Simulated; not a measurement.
# Tl4Sm2, r2SCAN +U: a self-consistent calculation at fixed positions

Program: an electronic-structure code (development build), plane waves with its own PAW datasets. The cell is a known structure type with other elements put in, at an estimated volume. It was generated, and needn't be a real material.

## Input

Lengths are in Å, energies in eV and positions fractional. Keys for the starting density, mixing and convergence are left out.

```yaml
crystal:
  lattice:
    - [4.98309172, 0.0, 0.0]
    - [-2.49154636, 4.31548662, 0.0]
    - [0.0, 0.0, 7.88189524]
  atoms:
    - { symbol: Tl, position: [0.3333, 0.6667, 0.456] }
    - { symbol: Tl, position: [0.6666, 0.3333, 0.956] }
    - { symbol: Tl, position: [0.3333, 0.6667, 0.044] }
    - { symbol: Tl, position: [0.6667, 0.3334, 0.544] }
    - { symbol: Sm, position: [0.0, 0.0, 0.25] }
    - { symbol: Sm, position: [0.0, 0.0, 0.75] }
kpoints:
  mp_grid: { grid: [4, 4, 3], shift: [0.0, 0.0, 0.5] }
magnetization:
  spin_polarized: true
scf:
  occupations: { method: fermi_dirac }
hamiltonian:
  pseudopotentials: { kind: paw }
  xc: r2scan
  hubbard:
    projectors: all-electron-ortho-atomic
    sites: [{ species: Sm, l: f, u_eff: 4.79 }]
basis:
  ecutwfc: 500
```

## Result

- Free energy: -62352.6589 eV per cell, -10392.1098 eV per atom (its zero depends on the PAW datasets)
- Energy extrapolated to zero smearing: -62352.6441 eV per cell
- Valence electrons: 84
- k-points at the start of the run: 17
- Spin: collinear
- Total spin moment of the cell: about 12.1 μB

Electrons near each atom are the smooth valence density's integral over a sphere (radii in Å: Tl 1.40, Sm 1.40). The spheres may overlap, only waves up to 11 Å⁻¹ are summed, and the values aren't ionic charges. The spin moments are the program's own, from other spheres that don't overlap.

| Atom | Electrons | Spin moment, μB |
|---|---|---|
| Tl 1 | 11.44 | -0.02 |
| Tl 2 | 11.44 | -0.02 |
| Tl 3 | 11.44 | -0.02 |
| Tl 4 | 11.44 | -0.02 |
| Sm 5 | 13.83 | 5.96 |
| Sm 6 | 13.83 | 5.96 |

Long-wave Fourier components of the smooth valence density, as its integral over the cell times exp(-iG·r), in electrons:

| h k l | d, Å | Re | Im |
|---|---|---|---|
| 1 0 0 | 4.316 | 4.20 | 0.00 |
| 0 1 0 | 4.316 | 4.20 | 0.00 |
| 1 -1 0 | 4.316 | 4.19 | -0.01 |
| 0 0 2 | 3.941 | 8.26 | 0.00 |
| 1 0 1 | 3.785 | -8.18 | 0.00 |
| 1 0 -1 | 3.785 | 8.17 | 0.00 |
| 0 1 1 | 3.785 | 8.18 | 0.00 |
| 0 1 -1 | 3.785 | -8.17 | 0.00 |
| 1 -1 1 | 3.785 | 8.18 | 0.00 |
| 1 -1 -1 | 3.785 | -8.18 | 0.00 |
| 1 0 2 | 2.910 | -28.6 | 0.00 |
| 1 0 -2 | 2.910 | -28.6 | 0.00 |
| 0 1 2 | 2.910 | -28.6 | 0.00 |
| 0 1 -2 | 2.910 | -28.6 | 0.00 |

This state isn't known to be the ground state. An open f shell has many self-consistent states, and a run often ends in a higher one.
